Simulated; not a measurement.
# V2Cl6, r2SCAN with spin-orbit coupling: a self-consistent calculation at fixed positions

Program: an electronic-structure code (development build), plane waves with its own PAW datasets. The cell matches entry 1536707 of the Crystallography Open Database, at 1.025 times its volume per atom.

## Input

Lengths are in Å, energies in eV and positions fractional. Keys for the starting density, mixing and convergence are left out.

```yaml
crystal:
  lattice:
    - [3.030726, 5.249367, 0.0]
    - [-3.030726, 5.249367, 0.0]
    - [-3.030726, 1.749786, 5.827544]
  atoms:
    - { symbol: V, position: [0.3333, 0.3334, 0.9999], spin: 2, spin_axis: [0.5, 0.86603, 0.0] }
    - { symbol: V, position: [0.6667, 0.6666, 0.0001], spin: 2, spin_axis: [0.5, 0.86603, 0.0] }
    - { symbol: Cl, position: [0.078, 0.1773, 0.234] }
    - { symbol: Cl, position: [0.7447, 0.844, 0.234] }
    - { symbol: Cl, position: [0.4113, 0.5107, 0.234] }
    - { symbol: Cl, position: [0.922, 0.8227, 0.766] }
    - { symbol: Cl, position: [0.2553, 0.156, 0.766] }
    - { symbol: Cl, position: [0.5887, 0.4893, 0.766] }
kpoints:
  mp_grid: { grid: [4, 4, 3], shift: [0.0, 0.5, 0.0] }
magnetization:
  noncollinear: true
  spin_orbit: true
scf:
  occupations: { method: fermi_dirac }
hamiltonian:
  pseudopotentials: { kind: paw_fr }
  xc: r2scan
basis:
  ecutwfc: 500
```

## Result

- Free energy: -12344.1280 eV per cell, -1543.0160 eV per atom (its zero depends on the PAW datasets)
- Energy extrapolated to zero smearing: -12344.1148 eV per cell
- Valence electrons: 68
- k-points at the start of the run: 24
- Spin: spinor wavefunctions
- Total spin moment of the cell: about (2.0, 3.5, 0.0) μB

Electrons near each atom are the smooth valence density's integral over a sphere (radii in Å: V 1.40, Cl 1.28). The spheres may overlap, only waves up to 11 Å⁻¹ are summed, and the values aren't ionic charges. The spin moments are the program's own, under a smooth weight round each atom that overlaps its neighbours', so an atom can show some of a neighbour's spin and they needn't add up to the total.

| Atom | Electrons | Spin moment (x, y, z), μB |
|---|---|---|
| V 1 | 11.91 | 0.86, 1.50, 0.00 |
| V 2 | 11.91 | 0.86, 1.50, 0.00 |
| Cl 3 | 6.24 | 0.01, 0.01, 0.00 |
| Cl 4 | 6.24 | 0.01, 0.01, 0.00 |
| Cl 5 | 6.24 | 0.01, 0.01, 0.00 |
| Cl 6 | 6.24 | 0.01, 0.01, 0.00 |
| Cl 7 | 6.24 | 0.01, 0.01, 0.00 |
| Cl 8 | 6.24 | 0.01, 0.01, 0.00 |

Long-wave Fourier components of the smooth valence density, as its integral over the cell times exp(-iG·r), in electrons:

| h k l | d, Å | Re | Im |
|---|---|---|---|
| 0 0 1 | 5.827 | 25.7 | 0.00 |
| 1 0 0 | 5.028 | -10.6 | 0.00 |
| 0 1 1 | 5.028 | -10.6 | 0.00 |
| 1 1 0 | 5.028 | -10.6 | 0.00 |
| 1 0 -1 | 4.500 | -10.1 | 0.00 |
| 0 1 0 | 4.500 | -10.1 | 0.00 |
| 1 1 1 | 4.500 | -10.1 | 0.00 |
| 1 1 -1 | 3.359 | -8.74 | 0.00 |
| 1 0 1 | 3.359 | -8.74 | 0.00 |
| 0 1 2 | 3.359 | -8.74 | 0.00 |
| 1 -1 -1 | 3.031 | 5.86 | 0.00 |
| 1 2 1 | 3.031 | 5.86 | 0.00 |
| 2 1 0 | 3.031 | 5.86 | 0.00 |
| 0 0 2 | 2.914 | -3.35 | 0.00 |

This state isn't known to be the ground state.
